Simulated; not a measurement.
# Ru8Tm2B2, r2SCAN: a self-consistent calculation at fixed positions

Program: an electronic-structure code (development build), plane waves with its own PAW datasets. The cell is a known structure type with other elements put in, then strained and with its atoms displaced. It was generated, and needn't be a real material.

## Input

Lengths are in Å, energies in eV and positions fractional. Keys for the starting density, mixing and convergence are left out.

```yaml
crystal:
  lattice:
    - [5.245214, -0.09285, 0.097218]
    - [-2.703017, 4.576659, -0.026318]
    - [0.135577, 0.035895, 7.570609]
  atoms:
    - { symbol: Ru, position: [0.324816, 0.650431, 0.989019] }
    - { symbol: Ru, position: [0.680624, 0.34402, 0.997538] }
    - { symbol: Tm, position: [0.998944, 0.988454, 0.002548] }
    - { symbol: Ru, position: [0.488426, 0.993709, 0.285118] }
    - { symbol: Ru, position: [0.499459, 0.521086, 0.293779] }
    - { symbol: Ru, position: [0.986557, 0.495257, 0.292905] }
    - { symbol: Ru, position: [0.006716, 0.512098, 0.708171] }
    - { symbol: Ru, position: [0.494868, 0.521216, 0.700956] }
    - { symbol: Ru, position: [0.49004, 0.009089, 0.720285] }
    - { symbol: B, position: [0.34416, 0.65499, 0.508693] }
    - { symbol: B, position: [0.652824, 0.310442, 0.492678] }
    - { symbol: Tm, position: [0.996314, 0.996253, 0.50854] }
kpoints:
  mp_grid: { grid: [4, 4, 3], shift: [0.5, 0.0, 0.0] }
magnetization:
  spin_polarized: false
scf:
  occupations: { method: fermi_dirac }
  lower_state_search: standard
hamiltonian:
  pseudopotentials: { kind: paw }
  xc: r2scan
basis:
  ecutwfc: 500
```

## Result

- Free energy: -73283.2459 eV per cell, -6106.9372 eV per atom (its zero depends on the PAW datasets)
- Energy extrapolated to zero smearing: -73282.7920 eV per cell
- Valence electrons: 180
- k-points at the start of the run: 24
- Spin: not polarised

Electrons near each atom are the smooth valence density's integral over a sphere (radii in Å: Ru 1.40, Tm 1.40, B 1.15). The spheres may overlap, only waves up to 11 Å⁻¹ are summed, and the values aren't ionic charges.

| Atom | Electrons |
|---|---|
| Ru 1 | 15.24 |
| Ru 2 | 15.19 |
| Tm 3 | 20.86 |
| Ru 4 | 15.44 |
| Ru 5 | 15.46 |
| Ru 6 | 15.48 |
| Ru 7 | 15.56 |
| Ru 8 | 15.59 |
| Ru 9 | 15.50 |
| B 10 | 3.33 |
| B 11 | 3.11 |
| Tm 12 | 20.95 |

Long-wave Fourier components of the smooth valence density, as its integral over the cell times exp(-iG·r), in electrons:

| h k l | d, Å | Re | Im |
|---|---|---|---|
| 0 0 1 | 7.566 | 1.92 | 2.05 |
| 1 -1 0 | 4.607 | -1.90 | 0.13 |
| 0 1 0 | 4.528 | -3.60 | 5.09 |
| 1 0 0 | 4.467 | -0.74 | -0.90 |
| 1 -1 1 | 3.983 | -5.90 | -1.39 |
| 1 0 1 | 3.910 | -0.42 | 0.54 |
| 0 1 1 | 3.904 | -4.33 | 0.06 |
| 1 -1 -1 | 3.889 | -5.19 | -1.42 |
| 0 1 -1 | 3.867 | -2.77 | -0.46 |
| 1 0 -1 | 3.787 | -5.08 | -0.07 |
| 0 0 2 | 3.783 | 1.67 | -0.35 |
| 1 -1 2 | 2.963 | 38.1 | -5.18 |
| 1 0 2 | 2.940 | 38.1 | -1.06 |
| 0 1 2 | 2.918 | 33.1 | -3.26 |

This state isn't known to be the ground state.
